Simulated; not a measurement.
# Mn2O2Br2, a composed functional: a self-consistent calculation at fixed positions

Program: an electronic-structure code (development build), plane waves with its own PAW datasets. The cell is a known structure type with other elements put in, then strained and with its atoms displaced. It was generated, and needn't be a real material.

## Input

Lengths are in Å, energies in eV and positions fractional. Keys for the starting density, mixing and convergence are left out.

```yaml
crystal:
  lattice:
    - [3.792603, 0.008865, -0.032078]
    - [0.008865, 3.90718, 0.05407]
    - [-0.060383, 0.101781, 7.169489]
  atoms:
    - { symbol: Mn, position: [0.963674, 0.510922, 0.17561], spin: 4.5 }
    - { symbol: Mn, position: [0.47121, 0.003721, 0.83859], spin: 4.5 }
    - { symbol: O, position: [0.977701, 0.967164, 0.979673] }
    - { symbol: O, position: [0.474201, 0.475055, 0.014651] }
    - { symbol: Br, position: [0.986636, 0.529324, 0.626102] }
    - { symbol: Br, position: [0.501736, 0.036299, 0.36178] }
kpoints:
  mp_grid: { grid: [3, 3, 2], shift: [0, 0, 0] }
magnetization:
  spin_polarized: true
scf:
  occupations: { method: fermi_dirac }
hamiltonian:
  pseudopotentials: { kind: paw }
  xc:
    exchange: pbe
    correlation: pbe
    exx: [{ coeff: 0.189, omega: 0.625 }, { coeff: 0.074 }]
total_charge: -1
basis:
  ecutwfc: 420
```

## Result

The hybrid ran on the mesh above. Its free energy and density were then corrected to a 5×5×3 mesh, by adding the change that a PBE run showed between the two meshes.

- Free energy: -14492.7835 eV per cell, -2415.4639 eV per atom (its zero depends on the PAW datasets)
- Valence electrons: 57
- k-points at the start of the run: 10
- Spin: collinear
- Total spin moment of the cell: about 9.0 μB

Electrons near each atom are the smooth valence density's integral over a sphere (radii in Å: Mn 1.40, O 0.95, Br 1.40). The spheres may overlap, only waves up to 11 Å⁻¹ are summed, and the values aren't ionic charges. The spin moments are the program's own, from other spheres that don't overlap.

| Atom | Electrons | Spin moment, μB |
|---|---|---|
| Mn 1 | 13.79 | 4.14 |
| Mn 2 | 13.84 | 4.07 |
| O 3 | 5.58 | -0.22 |
| O 4 | 5.57 | -0.23 |
| Br 5 | 6.19 | 0.05 |
| Br 6 | 6.20 | 0.04 |

Long-wave Fourier components of the smooth valence density, as its integral over the cell times exp(-iG·r), in electrons:

| h k l | d, Å | Re | Im |
|---|---|---|---|
| 0 0 1 | 7.167 | 16.8 | -0.70 |
| 0 1 0 | 3.906 | -0.09 | 0.59 |
| 1 0 0 | 3.792 | -0.08 | 0.81 |
| 0 0 2 | 3.583 | -2.56 | 1.32 |
| 0 1 1 | 3.471 | 0.59 | 15.5 |
| 0 1 -1 | 3.390 | 1.43 | -14.4 |
| 1 0 -1 | 3.376 | -4.62 | 12.1 |
| 1 0 1 | 3.329 | 2.46 | -12.6 |
| 1 1 0 | 2.728 | -15.8 | 0.48 |
| 1 -1 0 | 2.714 | -14.8 | -6.18 |
| 0 1 2 | 2.678 | 2.33 | 22.5 |
| 1 0 -2 | 2.627 | -4.22 | 17.7 |
| 0 1 -2 | 2.604 | -0.22 | -21.9 |
| 1 0 2 | 2.583 | 2.01 | -18.6 |

This state isn't known to be the ground state.
